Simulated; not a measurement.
# In5YbRh, PBEsol: a self-consistent calculation at fixed positions

Program: an electronic-structure code (development build), plane waves with its own PAW datasets. The cell is a slab in vacuum. It was generated, and needn't be a real material.

## Input

Lengths are in Å, energies in eV and positions fractional. Keys for the starting density, mixing and convergence are left out.

```yaml
crystal:
  lattice:
    - [7.333129, 0.0, 0.0]
    - [0.132518, 6.26872, 0.0]
    - [0.0, 0.0, 12.035515]
  atoms:
    - { symbol: In, position: [0.002397, 0.126683, 0.200066] }
    - { symbol: Yb, position: [0.003037, 0.625526, 0.196254] }
    - { symbol: Rh, position: [0.499499, 0.623548, 0.203223] }
    - { symbol: In, position: [0.304263, 0.380235, 0.067635] }
    - { symbol: In, position: [0.306817, 0.873713, 0.065549] }
    - { symbol: In, position: [0.695185, 0.382794, 0.064785] }
    - { symbol: In, position: [0.69481, 0.881573, 0.065108] }
kpoints:
  mp_grid: { grid: [3, 3, 1], shift: [0.0, 0.0, 0.0] }
magnetization:
  spin_polarized: false
scf:
  occupations: { method: gaussian, width: 0.015 }
  lower_state_search: "off"
hamiltonian:
  pseudopotentials: { kind: paw }
  xc: pbesol
basis:
  ecutwfc: 420
```

## Result

- Free energy: -47638.4723 eV per cell, -6805.4960 eV per atom (its zero depends on the PAW datasets)
- Energy extrapolated to zero smearing: -47638.4709 eV per cell
- Valence electrons: 106
- k-points at the start of the run: 5
- Spin: not polarised

Electrons near each atom are the smooth valence density's integral over a sphere (radii in Å: In 1.40, Yb 1.40, Rh 1.40). The spheres may overlap, only waves up to 11 Å⁻¹ are summed, and the values aren't ionic charges.

| Atom | Electrons |
|---|---|
| In 1 | 11.42 |
| Yb 2 | 22.03 |
| Rh 3 | 16.15 |
| In 4 | 11.47 |
| In 5 | 11.47 |
| In 6 | 11.47 |
| In 7 | 11.45 |

Long-wave Fourier components of the smooth valence density, as its integral over the cell times exp(-iG·r), in electrons:

| h k l | d, Å | Re | Im |
|---|---|---|---|
| 0 0 1 | 12.036 | 62.1 | -69.6 |
| 1 0 0 | 7.332 | 2.18 | -0.63 |
| 0 1 0 | 6.269 | -18.4 | 18.2 |
| 1 0 1 | 6.261 | -8.42 | -10.3 |
| 1 0 -1 | 6.261 | -6.85 | 10.1 |
| 0 0 2 | 6.018 | -8.14 | -61.0 |
| 0 1 1 | 5.560 | 10.6 | 23.0 |
| 0 1 -1 | 5.560 | -22.6 | -11.0 |
| 1 1 0 | 4.815 | 3.48 | -2.77 |
| 1 -1 0 | 4.715 | 2.64 | 3.62 |
| 1 0 2 | 4.652 | -21.9 | 0.10 |
| 1 0 -2 | 4.652 | -20.7 | 1.43 |
| 1 1 1 | 4.471 | -1.91 | -3.42 |
| 1 1 -1 | 4.471 | 3.12 | 2.83 |

This state isn't known to be the ground state.
